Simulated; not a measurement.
# Sn6Ni6Mg, a composed functional: a self-consistent calculation at fixed positions

Program: an electronic-structure code (development build), plane waves with its own PAW datasets. The cell is a known structure type with other elements put in, then strained and with its atoms displaced. It was generated, and needn't be a real material.

## Input

Lengths are in Å, energies in eV and positions fractional. Keys for the starting density, mixing and convergence are left out.

```yaml
crystal:
  lattice:
    - [5.615338, 0.002646, 0.003223]
    - [-2.805378, 4.861511, -0.001072]
    - [0.004923, 0.000952, 8.570632]
  atoms:
    - { symbol: Sn, position: [0.318617, 0.642906, 0.993013] }
    - { symbol: Sn, position: [0.693539, 0.325549, 0.989872] }
    - { symbol: Ni, position: [0.022113, 0.53502, 0.252168] }
    - { symbol: Ni, position: [0.402931, 0.912461, 0.299938] }
    - { symbol: Ni, position: [0.489072, 0.461424, 0.29319] }
    - { symbol: Ni, position: [0.473084, 0.994176, 0.75081] }
    - { symbol: Ni, position: [0.024195, 0.532354, 0.771913] }
    - { symbol: Ni, position: [0.533547, 0.495949, 0.717701] }
    - { symbol: Sn, position: [0.038504, 0.045922, 0.352825] }
    - { symbol: Sn, position: [0.993301, 0.988041, 0.656036] }
    - { symbol: Mg, position: [0.997193, 0.012399, 0.031395] }
    - { symbol: Sn, position: [0.293528, 0.655889, 0.494373] }
    - { symbol: Sn, position: [0.67394, 0.31566, 0.476925] }
kpoints:
  mp_grid: { grid: [4, 4, 2], shift: [0.0, 0.0, 0.5] }
magnetization:
  spin_polarized: false
scf:
  occupations: { method: gaussian, width: 0.0518 }
  lower_state_search: "off"
hamiltonian:
  pseudopotentials: { kind: paw }
  xc: { exchange: r2scan, correlation: pbesol }
basis:
  ecutwfc: 500
```

## Result

- Free energy: -73310.0786 eV per cell, -5639.2368 eV per atom (its zero depends on the PAW datasets)
- Energy extrapolated to zero smearing: -73310.0713 eV per cell
- Valence electrons: 202
- k-points at the start of the run: 16
- Spin: not polarised

Electrons near each atom are the smooth valence density's integral over a sphere (radii in Å: Sn 1.40, Ni 1.38, Mg 1.40). The spheres may overlap, only waves up to 11 Å⁻¹ are summed, and the values aren't ionic charges.

| Atom | Electrons |
|---|---|
| Sn 1 | 12.35 |
| Sn 2 | 12.29 |
| Ni 3 | 17.85 |
| Ni 4 | 18.21 |
| Ni 5 | 17.77 |
| Ni 6 | 17.55 |
| Ni 7 | 17.73 |
| Ni 8 | 17.49 |
| Sn 9 | 12.47 |
| Sn 10 | 12.29 |
| Mg 11 | 8.71 |
| Sn 12 | 12.75 |
| Sn 13 | 12.53 |

Long-wave Fourier components of the smooth valence density, as its integral over the cell times exp(-iG·r), in electrons:

| h k l | d, Å | Re | Im |
|---|---|---|---|
| 0 0 1 | 8.571 | -16.9 | -1.39 |
| 1 0 0 | 4.865 | -15.4 | -16.9 |
| 0 1 0 | 4.863 | -25.9 | 6.39 |
| 1 -1 0 | 4.861 | -28.7 | -9.28 |
| 0 0 2 | 4.285 | -44.9 | 19.2 |
| 1 0 1 | 4.233 | -2.76 | 0.63 |
| 0 1 1 | 4.230 | -3.63 | 0.96 |
| 1 -1 1 | 4.230 | -5.35 | 2.82 |
| 0 1 -1 | 4.229 | -4.20 | -2.26 |
| 1 0 -1 | 4.229 | 20.1 | 8.62 |
| 1 -1 -1 | 4.227 | -8.74 | 5.23 |
| 1 0 2 | 3.217 | 16.5 | 1.58 |
| 1 -1 2 | 3.216 | 10.9 | -4.77 |
| 0 1 2 | 3.215 | 12.8 | -14.0 |

This state isn't known to be the ground state.
